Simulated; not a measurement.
# Rb2O10Bi2C2, PBEsol: a self-consistent calculation at fixed positions

Program: an electronic-structure code (development build), plane waves with its own PAW datasets. The cell is a known structure type with other elements put in, at an estimated volume. It was generated, and needn't be a real material.

## Input

Lengths are in Å, energies in eV and positions fractional. Keys for the starting density, mixing and convergence are left out.

```yaml
crystal:
  lattice:
    - [2.566949, 4.446086, 0.0]
    - [-2.566949, 4.446086, 0.0]
    - [0.0, 0.0, 10.488393]
  atoms:
    - { symbol: Rb, position: [0.0, 0.0, 0.0] }
    - { symbol: Rb, position: [0.0, 0.0, 0.5] }
    - { symbol: O, position: [0.3333, 0.3334, 0.435] }
    - { symbol: O, position: [0.6666, 0.6667, 0.935] }
    - { symbol: O, position: [0.3333, 0.3334, 0.065] }
    - { symbol: O, position: [0.6667, 0.6667, 0.565] }
    - { symbol: Bi, position: [0.3333, 0.3334, 0.25] }
    - { symbol: Bi, position: [0.6666, 0.6667, 0.75] }
    - { symbol: O, position: [0.811, 0.811, 0.25] }
    - { symbol: O, position: [0.189, 0.622, 0.75] }
    - { symbol: O, position: [0.378, 0.811, 0.25] }
    - { symbol: O, position: [0.189, 0.189, 0.75] }
    - { symbol: O, position: [0.811, 0.378, 0.25] }
    - { symbol: O, position: [0.622, 0.189, 0.75] }
    - { symbol: C, position: [0.6667, 0.6666, 0.25] }
    - { symbol: C, position: [0.3334, 0.3333, 0.75] }
kpoints:
  mp_grid: { grid: [4, 4, 2], shift: [0.0, 0.0, 0.5] }
magnetization:
  spin_polarized: false
scf:
  occupations: { method: fermi_dirac, width: 0.0123 }
  lower_state_search: "off"
hamiltonian:
  pseudopotentials: { kind: paw }
  xc: pbesol
basis:
  ecutwfc: 420
```

## Result

- Free energy: -37013.4355 eV per cell, -2313.3397 eV per atom (its zero depends on the PAW datasets)
- Energy extrapolated to zero smearing: -37013.4355 eV per cell
- Valence electrons: 116
- k-points at the start of the run: 16
- Spin: not polarised

Electrons near each atom are the smooth valence density's integral over a sphere (radii in Å: Rb 1.40, O 0.95, Bi 1.40, C 1.06). The spheres may overlap, only waves up to 11 Å⁻¹ are summed, and the values aren't ionic charges.

| Atom | Electrons |
|---|---|
| Rb 1 | 7.46 |
| Rb 2 | 7.46 |
| O 3 | 5.52 |
| O 4 | 5.52 |
| O 5 | 5.52 |
| O 6 | 5.52 |
| Bi 7 | 12.97 |
| Bi 8 | 12.97 |
| O 9 | 5.92 |
| O 10 | 5.92 |
| O 11 | 5.92 |
| O 12 | 5.92 |
| O 13 | 5.92 |
| O 14 | 5.92 |
| C 15 | 6.02 |
| C 16 | 6.02 |

Long-wave Fourier components of the smooth valence density, as its integral over the cell times exp(-iG·r), in electrons:

| h k l | d, Å | Re | Im |
|---|---|---|---|
| 0 0 2 | 5.244 | -33.3 | 0.00 |
| 0 1 0 | 4.446 | -11.5 | 0.01 |
| 1 0 0 | 4.446 | -11.5 | 0.00 |
| 1 1 0 | 4.446 | -11.5 | 0.00 |
| 0 1 1 | 4.093 | -8.05 | 0.01 |
| 0 1 -1 | 4.093 | 8.05 | -0.01 |
| 1 0 1 | 4.093 | -8.05 | -0.01 |
| 1 0 -1 | 4.093 | 8.05 | 0.01 |
| 1 1 1 | 4.093 | 8.06 | 0.00 |
| 1 1 -1 | 4.093 | -8.05 | 0.00 |
| 0 1 2 | 3.391 | 13.8 | 0.00 |
| 0 1 -2 | 3.391 | 13.8 | 0.00 |
| 1 0 2 | 3.391 | 13.8 | 0.00 |
| 1 0 -2 | 3.391 | 13.8 | 0.00 |

This state isn't known to be the ground state.
